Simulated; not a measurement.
# Sn3Rh3Ho3, a composed functional: a self-consistent calculation at fixed positions

Program: an electronic-structure code (development build), plane waves with its own PAW datasets. The cell is disordered. It was generated, and needn't be a real material.

## Input

Lengths are in Å, energies in eV and positions fractional. Keys for the starting density, mixing and convergence are left out.

```yaml
crystal:
  lattice:
    - [5.64349, -1.287234, -0.693367]
    - [1.072073, 5.35671, 0.640158]
    - [0.395271, -0.033452, 6.448309]
  atoms:
    - { symbol: Sn, position: [0.835975, 0.770422, 0.929263] }
    - { symbol: Sn, position: [0.748519, 0.485078, 0.372035] }
    - { symbol: Sn, position: [0.535918, 0.407478, 0.014603] }
    - { symbol: Rh, position: [0.6467, 0.109346, 0.652576] }
    - { symbol: Ho, position: [0.012744, 0.275704, 0.945796] }
    - { symbol: Ho, position: [0.078194, 0.07307, 0.439959] }
    - { symbol: Ho, position: [0.33492, 0.562002, 0.592454] }
    - { symbol: Rh, position: [0.349705, 0.893348, 0.921151] }
    - { symbol: Rh, position: [0.567096, 0.926372, 0.29112] }
kpoints:
  mp_grid: { grid: [3, 4, 3], shift: [0.0, 0.0, 0.5] }
magnetization:
  spin_polarized: false
scf:
  occupations: { method: gaussian, width: 0.0116 }
hamiltonian:
  pseudopotentials: { kind: paw }
  xc: { exchange: r2scan, correlation: pbesol }
basis:
  ecutwfc: 500
```

## Result

- Free energy: -71430.5474 eV per cell, -7936.7275 eV per atom (its zero depends on the PAW datasets)
- Energy extrapolated to zero smearing: -71430.5448 eV per cell
- Valence electrons: 156
- k-points at the start of the run: 19
- Spin: not polarised

Electrons near each atom are the smooth valence density's integral over a sphere (radii in Å: Sn 1.40, Rh 1.40, Ho 1.40). The spheres may overlap, only waves up to 11 Å⁻¹ are summed, and the values aren't ionic charges.

| Atom | Electrons |
|---|---|
| Sn 1 | 12.43 |
| Sn 2 | 12.49 |
| Sn 3 | 12.52 |
| Rh 4 | 16.35 |
| Ho 5 | 19.06 |
| Ho 6 | 18.93 |
| Ho 7 | 19.01 |
| Rh 8 | 16.18 |
| Rh 9 | 16.23 |

Long-wave Fourier components of the smooth valence density, as its integral over the cell times exp(-iG·r), in electrons:

| h k l | d, Å | Re | Im |
|---|---|---|---|
| 0 0 1 | 6.402 | 0.10 | 10.0 |
| 1 0 0 | 5.817 | -12.1 | 4.90 |
| 0 1 0 | 5.455 | 12.9 | -8.37 |
| 1 0 -1 | 4.425 | -6.41 | 3.31 |
| 0 1 1 | 4.425 | -1.02 | -2.49 |
| 1 0 1 | 4.194 | 15.6 | 3.86 |
| 1 -1 0 | 4.047 | -1.40 | 19.6 |
| 0 1 -1 | 3.925 | -5.95 | 4.96 |
| 1 1 0 | 3.915 | 8.81 | -19.5 |
| 1 -1 -1 | 3.636 | 7.04 | 0.29 |
| 1 1 1 | 3.418 | -34.0 | -2.47 |
| 1 1 -1 | 3.267 | 1.15 | -21.5 |
| 1 -1 1 | 3.240 | -13.8 | -16.3 |
| 0 0 2 | 3.201 | 33.0 | 23.9 |

This state isn't known to be the ground state.
